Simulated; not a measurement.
# Dy4In2, a composed functional: a self-consistent calculation at fixed positions

Program: an electronic-structure code (development build), plane waves with its own PAW datasets. The cell is strained, with displaced atoms. It was generated, and needn't be a real material.

## Input

Lengths are in Å, energies in eV and positions fractional. Keys for the starting density, mixing and convergence are left out.

```yaml
crystal:
  lattice:
    - [2.705662, 4.689827, -0.026675]
    - [-2.700674, 4.686947, -0.018151]
    - [-0.010652, -0.032342, 6.710929]
  atoms:
    - { symbol: Dy, position: [0.3637, 0.337142, 0.735671] }
    - { symbol: Dy, position: [0.710948, 0.624848, 0.2226] }
    - { symbol: In, position: [0.324905, 0.378016, 0.219614] }
    - { symbol: In, position: [0.693778, 0.635588, 0.777678] }
    - { symbol: Dy, position: [0.9954, 0.990239, 0.965786] }
    - { symbol: Dy, position: [0.96553, 0.041757, 0.515698] }
kpoints:
  mp_grid: { grid: [4, 4, 3], shift: [0.5, 0.5, 0.0] }
magnetization:
  spin_polarized: false
scf:
  occupations: { method: fermi_dirac }
  lower_state_search: "off"
hamiltonian:
  pseudopotentials: { kind: paw }
  xc: { exchange: { b88: 0.25, slater: 0.75 }, correlation: pbe }
basis:
  ecutwfc: 420
```

## Result

- Free energy: -52478.6732 eV per cell, -8746.4455 eV per atom (its zero depends on the PAW datasets)
- Energy extrapolated to zero smearing: -52477.1893 eV per cell
- Valence electrons: 106
- k-points at the start of the run: 24
- Spin: not polarised

Electrons near each atom are the smooth valence density's integral over a sphere (radii in Å: Dy 1.40, In 1.40). The spheres may overlap, only waves up to 11 Å⁻¹ are summed, and the values aren't ionic charges.

| Atom | Electrons |
|---|---|
| Dy 1 | 17.93 |
| Dy 2 | 17.92 |
| In 3 | 11.54 |
| In 4 | 11.60 |
| Dy 5 | 17.92 |
| Dy 6 | 17.90 |

Long-wave Fourier components of the smooth valence density, as its integral over the cell times exp(-iG·r), in electrons:

| h k l | d, Å | Re | Im |
|---|---|---|---|
| 0 0 1 | 6.711 | 5.34 | 5.83 |
| 1 1 0 | 4.688 | 11.1 | 3.05 |
| 1 0 0 | 4.686 | 9.18 | 7.89 |
| 0 1 0 | 4.681 | -2.31 | -4.98 |
| 1 1 -1 | 3.861 | 7.60 | -7.10 |
| 1 0 -1 | 3.856 | -9.20 | 1.23 |
| 0 1 -1 | 3.843 | -13.0 | -0.16 |
| 0 1 1 | 3.836 | 6.68 | 15.3 |
| 1 0 1 | 3.828 | 7.17 | 0.08 |
| 1 1 1 | 3.826 | -12.5 | 4.71 |
| 0 0 2 | 3.355 | -16.0 | -4.28 |
| 1 1 -2 | 2.741 | 33.8 | -6.43 |
| 1 0 -2 | 2.738 | 39.3 | -4.96 |
| 0 1 -2 | 2.730 | 47.9 | -7.57 |

This state isn't known to be the ground state.
